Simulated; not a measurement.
# Y2Be2Ag2, r2SCAN with spin-orbit coupling: a self-consistent calculation at fixed positions

Program: an electronic-structure code (development build), plane waves with its own PAW datasets. The cell is a known structure type with other elements put in, at an estimated volume. It was generated, and needn't be a real material.

## Input

Lengths are in Å, energies in eV and positions fractional. Keys for the starting density, mixing and convergence are left out.

```yaml
crystal:
  lattice:
    - [2.039138, 3.53189, 0.0]
    - [-2.039138, 3.53189, 0.0]
    - [0.0, 0.0, 7.321211]
  atoms:
    - { symbol: "Y", position: [0.0, 0.0, 0.0] }
    - { symbol: "Y", position: [0.0, 0.0, 0.5] }
    - { symbol: Be, position: [0.3333, 0.3334, 0.25] }
    - { symbol: Be, position: [0.6666, 0.6667, 0.75] }
    - { symbol: Ag, position: [0.3333, 0.3334, 0.75] }
    - { symbol: Ag, position: [0.6666, 0.6667, 0.25] }
kpoints:
  mp_grid: { grid: [5, 5, 3], shift: [0.0, 0.0, 0.0] }
magnetization:
  noncollinear: true
  spin_orbit: true
scf:
  occupations: { method: fermi_dirac }
hamiltonian:
  pseudopotentials: { kind: paw_fr }
  xc: r2scan
basis:
  ecutwfc: 500
```

## Result

- Free energy: -23089.6304 eV per cell, -3848.2717 eV per atom (its zero depends on the PAW datasets)
- Energy extrapolated to zero smearing: -23089.5585 eV per cell
- Valence electrons: 64
- k-points at the start of the run: 18
- Spin: spinor wavefunctions, with every site's spin moment under 0.01 μB

Electrons near each atom are the smooth valence density's integral over a sphere (radii in Å: Y 1.40, Be 1.31, Ag 1.40). The spheres may overlap, only waves up to 11 Å⁻¹ are summed, and the values aren't ionic charges.

| Atom | Electrons |
|---|---|
| Y 1 | 8.88 |
| Y 2 | 8.88 |
| Be 3 | 2.02 |
| Be 4 | 2.02 |
| Ag 5 | 18.44 |
| Ag 6 | 18.44 |

Long-wave Fourier components of the smooth valence density, as its integral over the cell times exp(-iG·r), in electrons:

| h k l | d, Å | Re | Im |
|---|---|---|---|
| 0 0 2 | 3.661 | -17.7 | 0.00 |
| 0 1 0 | 3.532 | -2.45 | 0.00 |
| 1 0 0 | 3.532 | -2.45 | 0.00 |
| 1 1 0 | 3.532 | -2.44 | 0.00 |
| 1 0 1 | 3.181 | 21.6 | 0.01 |
| 1 0 -1 | 3.181 | -21.6 | -0.01 |
| 0 1 1 | 3.181 | 21.6 | -0.01 |
| 0 1 -1 | 3.181 | -21.6 | 0.01 |
| 1 1 1 | 3.181 | -21.6 | 0.00 |
| 1 1 -1 | 3.181 | 21.6 | 0.00 |
| 0 1 2 | 2.542 | 19.7 | 0.00 |
| 0 1 -2 | 2.542 | 19.7 | 0.00 |
| 1 0 2 | 2.542 | 19.7 | 0.00 |
| 1 0 -2 | 2.542 | 19.7 | 0.00 |

This state isn't known to be the ground state.
